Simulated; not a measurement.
# OH2, a composed functional: a self-consistent calculation at fixed positions

Program: an electronic-structure code (development build), plane waves with its own PAW datasets. The system is an isolated atom, molecule or cluster in a periodic box.

## Input

Lengths are in Å, energies in eV and positions fractional. Keys for the starting density, mixing and convergence are left out.

```yaml
crystal:
  lattice:
    - [11.194361, 0.0, 0.0]
    - [0.0, 11.265974, 0.0]
    - [0.0, 0.0, 11.354655]
  atoms:
    - { symbol: O, position: [0.527385153, 0.540173147, 0.492446097] }
    - { symbol: H, position: [0.462768505, 0.530725085, 0.543764436] }
    - { symbol: H, position: [0.537231495, 0.459826853, 0.456235564] }
kpoints:
  mp_grid: { grid: [1, 1, 1], shift: [0.0, 0.0, 0.0] }
magnetization:
  spin_polarized: false
scf:
  occupations: { method: fixed }
  lower_state_search: "off"
hamiltonian:
  pseudopotentials: { kind: paw }
  xc:
    exchange: { pbe: { weight: 1.0, kappa: 0.82, mu: 0.2539 } }
    correlation: pbe
basis:
  ecutwfc: 420
```

## Result

- Free energy: -602.0272 eV per cell, -200.6757 eV per atom (its zero depends on the PAW datasets)
- Valence electrons: 8
- k-points at the start of the run: 1
- Spin: not polarised

Electrons near each atom are the smooth valence density's integral over a sphere (radii in Å: O 0.95, H 0.66). The spheres may overlap, only waves up to 11 Å⁻¹ are summed, and the values aren't ionic charges.

| Atom | Electrons |
|---|---|
| O 1 | 5.96 |
| H 2 | 1.14 |
| H 3 | 0.97 |

Long-wave Fourier components of the smooth valence density, as its integral over the cell times exp(-iG·r), in electrons:

| h k l | d, Å | Re | Im |
|---|---|---|---|
| 0 0 1 | 11.355 | -7.72 | -0.31 |
| 0 1 0 | 11.266 | -7.54 | 1.57 |
| 1 0 0 | 11.194 | -7.64 | 1.10 |
| 0 1 1 | 7.997 | 7.30 | -1.24 |
| 0 1 -1 | 7.997 | 7.26 | -1.81 |
| 1 0 1 | 7.972 | 7.47 | -0.77 |
| 1 0 -1 | 7.972 | 7.28 | -1.37 |
| 1 1 0 | 7.941 | 7.00 | -2.54 |
| 1 -1 0 | 7.941 | 7.41 | 0.46 |
| 1 1 1 | 6.507 | -6.87 | 2.20 |
| 1 1 -1 | 6.507 | -6.64 | 2.73 |
| 1 -1 1 | 6.507 | -7.24 | -0.73 |
| 1 -1 -1 | 6.507 | -7.09 | -0.17 |
| 0 0 2 | 5.677 | 6.96 | 0.56 |

This state isn't known to be the ground state.
